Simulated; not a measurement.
# Sn2Ni2Co2, PBE with spin-orbit coupling: a self-consistent calculation at fixed positions

Program: an electronic-structure code (development build), plane waves with its own PAW datasets. The cell is a known structure type with other elements put in, then strained and with its atoms displaced. It was generated, and needn't be a real material.

## Input

Lengths are in Å, energies in eV and positions fractional. Keys for the starting density, mixing and convergence are left out.

```yaml
crystal:
  lattice:
    - [4.006041, -0.029672, -0.081905]
    - [-0.029672, 3.867887, -0.003833]
    - [-0.134233, -0.006281, 6.205248]
  atoms:
    - { symbol: Sn, position: [0.975815, 0.490767, 0.813686] }
    - { symbol: Sn, position: [0.461333, 0.966426, 0.184118] }
    - { symbol: Ni, position: [0.986896, 0.478894, 0.282806] }
    - { symbol: Ni, position: [0.485533, 0.006811, 0.69116] }
    - { symbol: Co, position: [0.00668, 0.005519, 0.012211] }
    - { symbol: Co, position: [0.512665, 0.52896, 0.990754] }
kpoints:
  mp_grid: { grid: [5, 5, 3], shift: [0.0, 0.5, 0.0] }
magnetization:
  noncollinear: true
  spin_orbit: true
scf:
  occupations: { method: fermi_dirac }
hamiltonian:
  pseudopotentials: { kind: paw_fr }
  xc: pbe
basis:
  ecutwfc: 420
```

## Result

- Free energy: -33980.1874 eV per cell, -5663.3646 eV per atom (its zero depends on the PAW datasets)
- Energy extrapolated to zero smearing: -33980.0901 eV per cell
- Valence electrons: 98
- k-points at the start of the run: 38
- Spin: spinor wavefunctions, with every site's spin moment under 0.01 μB

Electrons near each atom are the smooth valence density's integral over a sphere (radii in Å: Sn 1.40, Ni 1.38, Co 1.39). The spheres may overlap, only waves up to 11 Å⁻¹ are summed, and the values aren't ionic charges.

| Atom | Electrons |
|---|---|
| Sn 1 | 12.82 |
| Sn 2 | 13.08 |
| Ni 3 | 17.41 |
| Ni 4 | 17.27 |
| Co 5 | 17.69 |
| Co 6 | 17.69 |

Long-wave Fourier components of the smooth valence density, as its integral over the cell times exp(-iG·r), in electrons:

| h k l | d, Å | Re | Im |
|---|---|---|---|
| 0 0 1 | 6.201 | 31.5 | -1.00 |
| 1 0 0 | 4.003 | 0.22 | -0.49 |
| 0 1 0 | 3.868 | 0.15 | 0.93 |
| 1 0 -1 | 3.430 | 3.21 | 13.4 |
| 1 0 1 | 3.300 | 1.26 | -12.7 |
| 0 1 -1 | 3.285 | -2.72 | -6.19 |
| 0 1 1 | 3.278 | -1.30 | 12.4 |
| 0 0 2 | 3.101 | -8.88 | -4.44 |
| 1 -1 0 | 2.803 | -17.0 | -0.89 |
| 1 1 0 | 2.761 | -16.1 | -12.4 |
| 1 -1 -1 | 2.581 | 22.0 | 0.79 |
| 1 1 -1 | 2.551 | 27.7 | -4.52 |
| 1 -1 1 | 2.528 | 26.7 | 1.62 |
| 1 0 -2 | 2.503 | 0.89 | -19.1 |

This state isn't known to be the ground state.
